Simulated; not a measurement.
# Mn4Ga24Gd8, PBE: a self-consistent calculation at fixed positions

Program: an electronic-structure code (development build), plane waves with its own PAW datasets. The cell is a slab in vacuum. It was generated, and needn't be a real material.

## Input

Lengths are in Å, energies in eV and positions fractional. Keys for the starting density, mixing and convergence are left out.

```yaml
crystal:
  lattice:
    - [6.337593, 0.0, 0.0]
    - [-0.03312, -6.344445, 0.0]
    - [0.0, 0.0, 34.57650957]
  atoms:
    - { symbol: Mn, position: [0.223161, 0.237053, 0.31167262] }
    - { symbol: Mn, position: [0.734371, 0.726796, 0.44497041] }
    - { symbol: Mn, position: [0.224135, 0.224039, 0.57113199] }
    - { symbol: Mn, position: [0.740972, 0.717413, 0.70154465] }
    - { symbol: Ga, position: [0.508567, 0.955034, 0.31328398] }
    - { symbol: Ga, position: [0.023955, 0.442831, 0.44497636] }
    - { symbol: Ga, position: [0.515898, 0.967043, 0.5705096] }
    - { symbol: Ga, position: [0.020952, 0.447644, 0.69937784] }
    - { symbol: Ga, position: [0.958769, 0.952094, 0.31102868] }
    - { symbol: Ga, position: [0.456277, 0.439423, 0.44198044] }
    - { symbol: Ga, position: [0.946463, 0.947883, 0.57242434] }
    - { symbol: Ga, position: [0.453577, 0.442721, 0.70335231] }
    - { symbol: Ga, position: [0.947868, 0.513507, 0.31420157] }
    - { symbol: Ga, position: [0.454873, 0.008167, 0.44158337] }
    - { symbol: Ga, position: [0.946436, 0.523712, 0.57091486] }
    - { symbol: Ga, position: [0.459758, 0.010651, 0.69944476] }
    - { symbol: Ga, position: [0.511519, 0.526564, 0.31152614] }
    - { symbol: Ga, position: [0.012772, 0.024027, 0.44120711] }
    - { symbol: Ga, position: [0.536874, 0.509257, 0.5697043] }
    - { symbol: Ga, position: [0.001196, 0.008848, 0.69895771] }
    - { symbol: Ga, position: [0.739969, 0.720124, 0.36971114] }
    - { symbol: Ga, position: [0.231673, 0.231885, 0.49709146] }
    - { symbol: Ga, position: [0.737029, 0.735546, 0.63146596] }
    - { symbol: Ga, position: [0.245155, 0.227421, 0.75416836] }
    - { symbol: Ga, position: [0.741441, 0.726619, 0.2526429] }
    - { symbol: Ga, position: [0.231754, 0.218705, 0.38622251] }
    - { symbol: Ga, position: [0.737632, 0.73854, 0.51609236] }
    - { symbol: Ga, position: [0.223527, 0.249375, 0.64512492] }
    - { symbol: Gd, position: [0.239501, 0.729571, 0.24702584] }
    - { symbol: Gd, position: [0.734244, 0.219866, 0.37516536] }
    - { symbol: Gd, position: [0.242073, 0.750475, 0.50554308] }
    - { symbol: Gd, position: [0.741506, 0.236483, 0.63690828] }
    - { symbol: Gd, position: [0.740771, 0.219692, 0.24583164] }
    - { symbol: Gd, position: [0.23328, 0.724382, 0.37659305] }
    - { symbol: Gd, position: [0.737719, 0.248316, 0.50492739] }
    - { symbol: Gd, position: [0.230277, 0.723197, 0.63407595] }
kpoints:
  mp_grid: { grid: [3, 3, 1], shift: [0.0, 0.5, 0.0] }
magnetization:
  spin_polarized: false
scf:
  occupations: { method: fermi_dirac }
  lower_state_search: "off"
hamiltonian:
  pseudopotentials: { kind: paw }
  xc: pbe
efield:
  axis: 3
  dipole_correction: true
  amplitude: -0.288
basis:
  ecutwfc: 420
```

## Result

- Free energy: -180998.3645 eV per cell, -5027.7323 eV per atom (its zero depends on the PAW datasets)
- Energy extrapolated to zero smearing: -180994.6045 eV per cell
- Valence electrons: 516
- k-points at the start of the run: 5
- Spin: not polarised

Electrons near each atom are the smooth valence density's integral over a sphere (radii in Å: Mn 1.40, Ga 1.40, Gd 1.40). The spheres may overlap, only waves up to 11 Å⁻¹ are summed, and the values aren't ionic charges.

| Atom | Electrons |
|---|---|
| Mn 1 | 14.37 |
| Mn 2 | 14.48 |
| Mn 3 | 14.44 |
| Mn 4 | 14.42 |
| Ga 5 | 11.99 |
| Ga 6 | 12.09 |
| Ga 7 | 12.00 |
| Ga 8 | 12.03 |
| Ga 9 | 12.02 |
| Ga 10 | 12.07 |
| Ga 11 | 12.10 |
| Ga 12 | 12.00 |
| Ga 13 | 12.05 |
| Ga 14 | 12.04 |
| Ga 15 | 12.09 |
| Ga 16 | 11.90 |
| Ga 17 | 12.02 |
| Ga 18 | 12.09 |
| Ga 19 | 12.02 |
| Ga 20 | 11.93 |
| Ga 21 | 11.99 |
| Ga 22 | 12.08 |
| Ga 23 | 12.00 |
| Ga 24 | 11.78 |
| Ga 25 | 11.92 |
| Ga 26 | 12.03 |
| Ga 27 | 12.11 |
| Ga 28 | 12.07 |
| Gd 29 | 15.81 |
| Gd 30 | 15.88 |
| Gd 31 | 15.86 |
| Gd 32 | 15.89 |
| Gd 33 | 15.79 |
| Gd 34 | 15.88 |
| Gd 35 | 15.89 |
| Gd 36 | 15.84 |

Long-wave Fourier components of the smooth valence density, as its integral over the cell times exp(-iG·r), in electrons:

| h k l | d, Å | Re | Im |
|---|---|---|---|
| 0 0 1 | 34.577 | -314 | -22.6 |
| 0 0 2 | 17.288 | -17.0 | -3.96 |
| 0 0 3 | 11.525 | 95.4 | 21.7 |
| 0 0 4 | 8.644 | 18.1 | 8.66 |
| 0 0 5 | 6.915 | -54.3 | -22.6 |
| 0 1 0 | 6.344 | -0.39 | -1.90 |
| 1 0 0 | 6.338 | 4.67 | 3.52 |
| 0 1 1 | 6.240 | 19.2 | 0.69 |
| 0 1 -1 | 6.240 | -19.3 | 2.13 |
| 1 0 1 | 6.234 | 12.1 | -0.63 |
| 1 0 -1 | 6.234 | -18.7 | -4.24 |
| 0 1 2 | 5.956 | 4.09 | 0.77 |
| 0 1 -2 | 5.956 | -1.18 | -3.50 |
| 1 0 2 | 5.950 | 5.82 | -2.63 |

This state isn't known to be the ground state.
